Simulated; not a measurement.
# Pt4Sb8, a composed functional: a self-consistent calculation at fixed positions

Program: an electronic-structure code (development build), plane waves with its own PAW datasets. The cell matches entry 9016376 of the Crystallography Open Database, at 0.966 times its volume per atom.

## Input

Lengths are in Å, energies in eV and positions fractional. Keys for the starting density, mixing and convergence are left out.

```yaml
crystal:
  lattice:
    - [6.36541384, 0.0, 0.0]
    - [0.0, 6.36541384, 0.0]
    - [0.0, 0.0, 6.36541384]
  atoms:
    - { symbol: Pt, position: [0.0, 0.0, 0.0] }
    - { symbol: Pt, position: [0.5, 0.0, 0.5] }
    - { symbol: Pt, position: [0.5, 0.5, 0.0] }
    - { symbol: Pt, position: [0.0, 0.5, 0.5] }
    - { symbol: Sb, position: [0.375, 0.375, 0.375] }
    - { symbol: Sb, position: [0.125, 0.625, 0.875] }
    - { symbol: Sb, position: [0.875, 0.125, 0.625] }
    - { symbol: Sb, position: [0.625, 0.875, 0.125] }
    - { symbol: Sb, position: [0.625, 0.625, 0.625] }
    - { symbol: Sb, position: [0.875, 0.375, 0.125] }
    - { symbol: Sb, position: [0.125, 0.875, 0.375] }
    - { symbol: Sb, position: [0.375, 0.125, 0.875] }
kpoints:
  mp_grid: { grid: [3, 3, 3], shift: [0.5, 0.5, 0.5] }
magnetization:
  spin_polarized: false
scf:
  occupations: { method: cold, width: 0.0332 }
  lower_state_search: "off"
hamiltonian:
  pseudopotentials: { kind: paw }
  xc: { exchange: r2scan, correlation: pbesol }
basis:
  ecutwfc: 500
```

## Result

- Free energy: -102274.8003 eV per cell, -8522.9000 eV per atom (its zero depends on the PAW datasets)
- Energy extrapolated to zero smearing: -102274.8003 eV per cell
- Valence electrons: 192
- k-points at the start of the run: 4
- Spin: not polarised

Electrons near each atom are the smooth valence density's integral over a sphere (radii in Å: Pt 1.40, Sb 1.40). The spheres may overlap, only waves up to 11 Å⁻¹ are summed, and the values aren't ionic charges.

| Atom | Electrons |
|---|---|
| Pt 1 | 17.30 |
| Pt 2 | 17.30 |
| Pt 3 | 17.30 |
| Pt 4 | 17.30 |
| Sb 5 | 13.26 |
| Sb 6 | 13.26 |
| Sb 7 | 13.26 |
| Sb 8 | 13.26 |
| Sb 9 | 13.26 |
| Sb 10 | 13.26 |
| Sb 11 | 13.26 |
| Sb 12 | 13.26 |

Long-wave Fourier components of the smooth valence density, as its integral over the cell times exp(-iG·r), in electrons:

| h k l | d, Å | Re | Im |
|---|---|---|---|
| 1 1 1 | 3.675 | 22.0 | 0.00 |
| 1 1 -1 | 3.675 | 22.0 | 0.00 |
| 1 -1 1 | 3.675 | 22.0 | 0.00 |
| 1 -1 -1 | 3.675 | 22.0 | 0.00 |
| 0 0 2 | 3.183 | 46.1 | 0.00 |
| 0 2 0 | 3.183 | 46.1 | 0.00 |
| 2 0 0 | 3.183 | 46.1 | 0.00 |
| 0 2 1 | 2.847 | 47.9 | 0.00 |
| 0 2 -1 | 2.847 | -47.9 | 0.00 |
| 1 0 2 | 2.847 | 47.9 | 0.00 |
| 1 0 -2 | 2.847 | -47.9 | 0.00 |
| 2 1 0 | 2.847 | 47.9 | 0.00 |
| 2 -1 0 | 2.847 | -47.9 | 0.00 |
| 1 1 2 | 2.599 | -31.2 | 0.00 |

This state isn't known to be the ground state.
